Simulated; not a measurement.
# B2CeCo2, r2SCAN +U: a self-consistent calculation at fixed positions

Program: an electronic-structure code (development build), plane waves with its own PAW datasets. The cell is a known structure type with other elements put in, at an estimated volume. It was generated, and needn't be a real material.

## Input

Lengths are in Å, energies in eV and positions fractional. Keys for the starting density, mixing and convergence are left out.

```yaml
crystal:
  lattice:
    - [0.0, 3.697806, 0.0]
    - [3.697806, 0.0, 0.0]
    - [1.848903, 1.848903, -4.56623]
  atoms:
    - { symbol: B, position: [0.377, 0.377, 0.246] }
    - { symbol: B, position: [0.623, 0.623, 0.754] }
    - { symbol: Ce, position: [0.0, 0.0, 0.0], spin: 1.0 }
    - { symbol: Co, position: [0.75, 0.25, 0.5], spin: 3.0 }
    - { symbol: Co, position: [0.25, 0.75, 0.5], spin: 3.0 }
kpoints:
  mp_grid: { grid: [5, 5, 4], shift: [0.5, 0.5, 0.5] }
magnetization:
  spin_polarized: true
scf:
  occupations: { method: fermi_dirac }
hamiltonian:
  pseudopotentials: { kind: paw }
  xc: r2scan
  hubbard:
    projectors: all-electron-ortho-atomic
    sites:
      - { species: Ce, l: f, u_eff: 4.55 }
      - { species: Co, l: d, u_eff: 6.41 }
basis:
  ecutwfc: 500
```

## Result

- Free energy: -17159.8497 eV per cell, -3431.9699 eV per atom (its zero depends on the PAW datasets)
- Energy extrapolated to zero smearing: -17159.8109 eV per cell
- Valence electrons: 52
- k-points at the start of the run: 50 (the crystal's symmetry wasn't imposed)
- Spin: collinear
- Total spin moment of the cell: about 1.1 μB

Electrons near each atom are the smooth valence density's integral over a sphere (radii in Å: B 1.15, Ce 1.40, Co 1.39). The spheres may overlap, only waves up to 11 Å⁻¹ are summed, and the values aren't ionic charges. The spin moments are the program's own, from other spheres that don't overlap.

| Atom | Electrons | Spin moment, μB |
|---|---|---|
| B 1 | 2.76 | 0.00 |
| B 2 | 2.76 | 0.00 |
| Ce 3 | 9.43 | 0.95 |
| Co 4 | 17.03 | 1.83 |
| Co 5 | 17.03 | -1.83 |

Long-wave Fourier components of the smooth valence density, as its integral over the cell times exp(-iG·r), in electrons:

| h k l | d, Å | Re | Im |
|---|---|---|---|
| 0 0 1 | 4.566 | -21.7 | 0.00 |
| 0 1 0 | 3.428 | 3.25 | 0.00 |
| 0 1 1 | 3.428 | 3.25 | 0.00 |
| 1 0 0 | 3.428 | 3.25 | 0.00 |
| 1 0 1 | 3.428 | 3.25 | 0.00 |
| 1 1 1 | 2.615 | -17.7 | 0.00 |
| 1 -1 0 | 2.615 | -17.7 | 0.00 |
| 0 1 -1 | 2.350 | 3.79 | 0.01 |
| 1 0 -1 | 2.350 | 3.79 | -0.01 |
| 0 1 2 | 2.350 | 3.78 | -0.01 |
| 1 0 2 | 2.350 | 3.78 | 0.01 |
| 0 0 2 | 2.283 | 22.2 | 0.00 |
| 1 1 0 | 2.269 | 23.7 | 0.00 |
| 1 -1 1 | 2.269 | 23.7 | 0.00 |

This state isn't known to be the ground state. An open f shell has many self-consistent states, and a run often ends in a higher one.
